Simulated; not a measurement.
# Y2Br2O4H4, r2SCAN: a self-consistent calculation at fixed positions

Program: an electronic-structure code (development build), plane waves with its own PAW datasets. The cell is a known structure type with other elements put in, at an estimated volume. It was generated, and needn't be a real material.

## Input

Lengths are in Å, energies in eV and positions fractional. Keys for the starting density, mixing and convergence are left out.

```yaml
crystal:
  lattice:
    - [6.20465, 0.0, 0.0]
    - [0.0, 3.740702, 0.0]
    - [-2.32774, 0.0, 6.300132]
  atoms:
    - { symbol: "Y", position: [0.29844, 0.25, 0.1233] }
    - { symbol: "Y", position: [0.70156, 0.75, 0.8767] }
    - { symbol: Br, position: [0.2416, 0.75, 0.4347] }
    - { symbol: Br, position: [0.7584, 0.25, 0.5653] }
    - { symbol: O, position: [0.1009, 0.75, 0.9135] }
    - { symbol: O, position: [0.8991, 0.25, 0.0865] }
    - { symbol: H, position: [0.1189, 0.75, 0.773] }
    - { symbol: H, position: [0.8811, 0.25, 0.227] }
    - { symbol: O, position: [0.5619, 0.75, 0.1646] }
    - { symbol: O, position: [0.4381, 0.25, 0.8354] }
    - { symbol: H, position: [0.687, 0.75, 0.3042] }
    - { symbol: H, position: [0.313, 0.25, 0.6958] }
kpoints:
  mp_grid: { grid: [3, 5, 3], shift: [0.5, 0.5, 0.0] }
magnetization:
  spin_polarized: false
scf:
  occupations: { method: fermi_dirac, width: 0.0197 }
  lower_state_search: "off"
hamiltonian:
  pseudopotentials: { kind: paw }
  xc: r2scan
basis:
  ecutwfc: 500
```

## Result

- Free energy: -15658.8946 eV per cell, -1304.9079 eV per atom (its zero depends on the PAW datasets)
- Energy extrapolated to zero smearing: -15658.8946 eV per cell
- Valence electrons: 64
- k-points at the start of the run: 15
- Spin: not polarised

Electrons near each atom are the smooth valence density's integral over a sphere (radii in Å: Y 1.40, Br 1.40, O 0.95, H 0.66). The spheres may overlap, only waves up to 11 Å⁻¹ are summed, and the values aren't ionic charges.

| Atom | Electrons |
|---|---|
| Y 1 | 8.75 |
| Y 2 | 8.75 |
| Br 3 | 6.22 |
| Br 4 | 6.22 |
| O 5 | 5.89 |
| O 6 | 5.89 |
| H 7 | 1.00 |
| H 8 | 1.00 |
| O 9 | 5.89 |
| O 10 | 5.89 |
| H 11 | 1.00 |
| H 12 | 1.00 |

Long-wave Fourier components of the smooth valence density, as its integral over the cell times exp(-iG·r), in electrons:

| h k l | d, Å | Re | Im |
|---|---|---|---|
| 0 0 1 | 6.300 | 17.3 | 0.00 |
| 1 0 0 | 5.820 | -5.32 | 0.00 |
| 1 0 -1 | 5.284 | 4.50 | 0.00 |
| 1 0 1 | 3.686 | -4.06 | 0.00 |
| 1 0 -2 | 3.288 | 5.63 | 0.00 |
| 0 1 1 | 3.216 | -1.97 | 0.00 |
| 0 1 -1 | 3.216 | 1.97 | 0.00 |
| 0 0 2 | 3.150 | 2.65 | 0.00 |
| 1 1 0 | 3.147 | -2.40 | 0.00 |
| 1 -1 0 | 3.147 | 2.40 | 0.00 |
| 2 0 -1 | 3.079 | 1.91 | 0.00 |
| 1 1 -1 | 3.053 | 0.56 | 0.00 |
| 1 -1 -1 | 3.053 | -0.56 | 0.00 |
| 2 0 0 | 2.910 | -5.24 | 0.00 |

This state isn't known to be the ground state.
